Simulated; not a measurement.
# NaGe4C9, a composed functional: a self-consistent calculation at fixed positions

Program: an electronic-structure code (development build), plane waves with its own PAW datasets. The cell is a known structure type with other elements put in, at an estimated volume. It was generated, and needn't be a real material.

## Input

Lengths are in Å, energies in eV and positions fractional. Keys for the starting density, mixing and convergence are left out.

```yaml
crystal:
  lattice:
    - [3.589313, 5.606833, 0.0]
    - [3.589313, -5.606833, 0.0]
    - [5.26479, 0.0, -4.116269]
  atoms:
    - { symbol: Na, position: [0.0, 0.0, 0.0] }
    - { symbol: Ge, position: [0.3079, 0.6921, 0.0] }
    - { symbol: C, position: [0.865, 0.721, 0.512] }
    - { symbol: C, position: [0.279, 0.135, 0.488] }
    - { symbol: Ge, position: [0.6109, 0.1937, 0.3129] }
    - { symbol: Ge, position: [0.8063, 0.3891, 0.6871] }
    - { symbol: C, position: [0.755, 0.245, 0.0] }
    - { symbol: Ge, position: [0.9873, 0.0127, 0.5] }
    - { symbol: C, position: [0.144, 0.298, 0.157] }
    - { symbol: C, position: [0.702, 0.856, 0.843] }
    - { symbol: C, position: [0.446, 0.084, 0.846] }
    - { symbol: C, position: [0.916, 0.554, 0.154] }
    - { symbol: C, position: [0.488, 0.854, 0.644] }
    - { symbol: C, position: [0.146, 0.512, 0.356] }
kpoints:
  mp_grid: { grid: [5, 5, 5], shift: [0.0, 0.0, 0.0] }
magnetization:
  spin_polarized: false
scf:
  occupations: { method: fermi_dirac, width: 0.0144 }
  lower_state_search: "off"
hamiltonian:
  pseudopotentials: { kind: paw }
  xc: { exchange: r2scan, correlation: pbesol }
basis:
  ecutwfc: 500
```

## Result

- Free energy: -20947.9694 eV per cell, -1496.2835 eV per atom (its zero depends on the PAW datasets)
- Energy extrapolated to zero smearing: -20947.9663 eV per cell
- Valence electrons: 101
- k-points at the start of the run: 39
- Spin: not polarised

Electrons near each atom are the smooth valence density's integral over a sphere (radii in Å: Na 1.40, Ge 1.40, C 1.06). The spheres may overlap, only waves up to 11 Å⁻¹ are summed, and the values aren't ionic charges.

| Atom | Electrons |
|---|---|
| Na 1 | 8.44 |
| Ge 2 | 16.13 |
| C 3 | 3.97 |
| C 4 | 3.97 |
| Ge 5 | 15.19 |
| Ge 6 | 15.19 |
| C 7 | 4.14 |
| Ge 8 | 16.02 |
| C 9 | 4.02 |
| C 10 | 4.02 |
| C 11 | 3.84 |
| C 12 | 3.84 |
| C 13 | 4.03 |
| C 14 | 4.03 |

Long-wave Fourier components of the smooth valence density, as its integral over the cell times exp(-iG·r), in electrons:

| h k l | d, Å | Re | Im |
|---|---|---|---|
| 0 1 1 | 5.630 | -15.1 | 12.3 |
| 1 0 1 | 5.630 | -15.1 | -12.3 |
| 1 -1 0 | 5.607 | -14.5 | -1.76 |
| 0 0 1 | 4.116 | -1.04 | 0.00 |
| 0 1 0 | 4.113 | 11.0 | -8.79 |
| 1 0 0 | 4.113 | 11.0 | 8.79 |
| 1 1 1 | 3.325 | 26.2 | 0.00 |
| 1 -1 1 | 3.318 | -7.99 | 11.1 |
| 1 -1 -1 | 3.318 | -7.99 | 11.1 |
| 1 1 2 | 3.255 | 5.06 | 0.00 |
| 1 -2 -1 | 3.241 | 6.16 | -3.79 |
| 2 -1 1 | 3.241 | 6.16 | -3.79 |
| 0 1 2 | 2.862 | 18.8 | 26.5 |
| 1 0 2 | 2.862 | 18.8 | -26.5 |

This state isn't known to be the ground state.
